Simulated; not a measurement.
# TaC3O3, a composed functional: a self-consistent calculation at fixed positions

Program: an electronic-structure code (development build), plane waves with its own PAW datasets. The system is an isolated atom, molecule or cluster in a periodic box.

## Input

Lengths are in Å, energies in eV and positions fractional. Keys for the starting density, mixing and convergence are left out.

```yaml
crystal:
  lattice:
    - [12.679587, 0.0, 0.0]
    - [0.0, 14.373088, 0.0]
    - [0.0, 0.0, 12.306311]
  atoms:
    - { symbol: Ta, position: [0.457729873, 0.479116756, 0.619938273] }
    - { symbol: C, position: [0.545518335, 0.621806709, 0.633298192] }
    - { symbol: O, position: [0.587149765, 0.69197045, 0.6402386] }
    - { symbol: C, position: [0.587904014, 0.363606107, 0.625091583] }
    - { symbol: O, position: [0.650829663, 0.30802955, 0.628043275] }
    - { symbol: C, position: [0.383720238, 0.472571241, 0.446836501] }
    - { symbol: O, position: [0.349170337, 0.469600548, 0.3597614] }
kpoints:
  mp_grid: { grid: [1, 1, 1], shift: [0, 0, 0] }
magnetization:
  spin_polarized: true
scf:
  occupations: { method: fermi_dirac }
hamiltonian:
  pseudopotentials: { kind: paw }
  xc:
    exchange: pbe
    correlation: pbe
    exx: { coeff: 0.263, omega: 0.258 }
basis:
  ecutwfc: 420
```

## Result

- Free energy: -12377.5195 eV per cell, -1768.2171 eV per atom (its zero depends on the PAW datasets)
- Valence electrons: 43
- k-points at the start of the run: 1
- Spin: collinear
- Total spin moment of the cell: about 1.0 μB

Electrons near each atom are the smooth valence density's integral over a sphere (radii in Å: Ta 1.40, C 1.06, O 0.95). The spheres may overlap, only waves up to 11 Å⁻¹ are summed, and the values aren't ionic charges. The spin moments are the program's own, from other spheres that don't overlap.

| Atom | Electrons | Spin moment, μB |
|---|---|---|
| Ta 1 | 10.97 | 0.57 |
| C 2 | 4.77 | -0.01 |
| O 3 | 6.01 | -0.01 |
| C 4 | 4.84 | -0.01 |
| O 5 | 6.03 | -0.01 |
| C 6 | 4.69 | -0.01 |
| O 7 | 5.98 | -0.01 |

Long-wave Fourier components of the smooth valence density, as its integral over the cell times exp(-iG·r), in electrons:

| h k l | d, Å | Re | Im |
|---|---|---|---|
| 0 1 0 | 14.373 | -31.5 | -3.65 |
| 1 0 0 | 12.680 | -33.7 | 0.48 |
| 0 0 1 | 12.306 | -29.6 | 16.9 |
| 1 1 0 | 9.508 | 25.7 | 6.40 |
| 1 -1 0 | 9.508 | 24.5 | 4.31 |
| 0 1 1 | 9.348 | 21.8 | -6.13 |
| 0 1 -1 | 9.348 | 22.3 | 12.1 |
| 1 0 1 | 8.831 | 12.8 | -15.0 |
| 1 0 -1 | 8.831 | 33.6 | 15.6 |
| 1 1 1 | 7.524 | -11.2 | 6.22 |
| 1 1 -1 | 7.524 | -25.0 | -16.7 |
| 1 -1 1 | 7.524 | -12.3 | 4.51 |
| 1 -1 -1 | 7.524 | -21.7 | -10.3 |
| 0 2 0 | 7.186 | 10.6 | 6.20 |

This state isn't known to be the ground state.
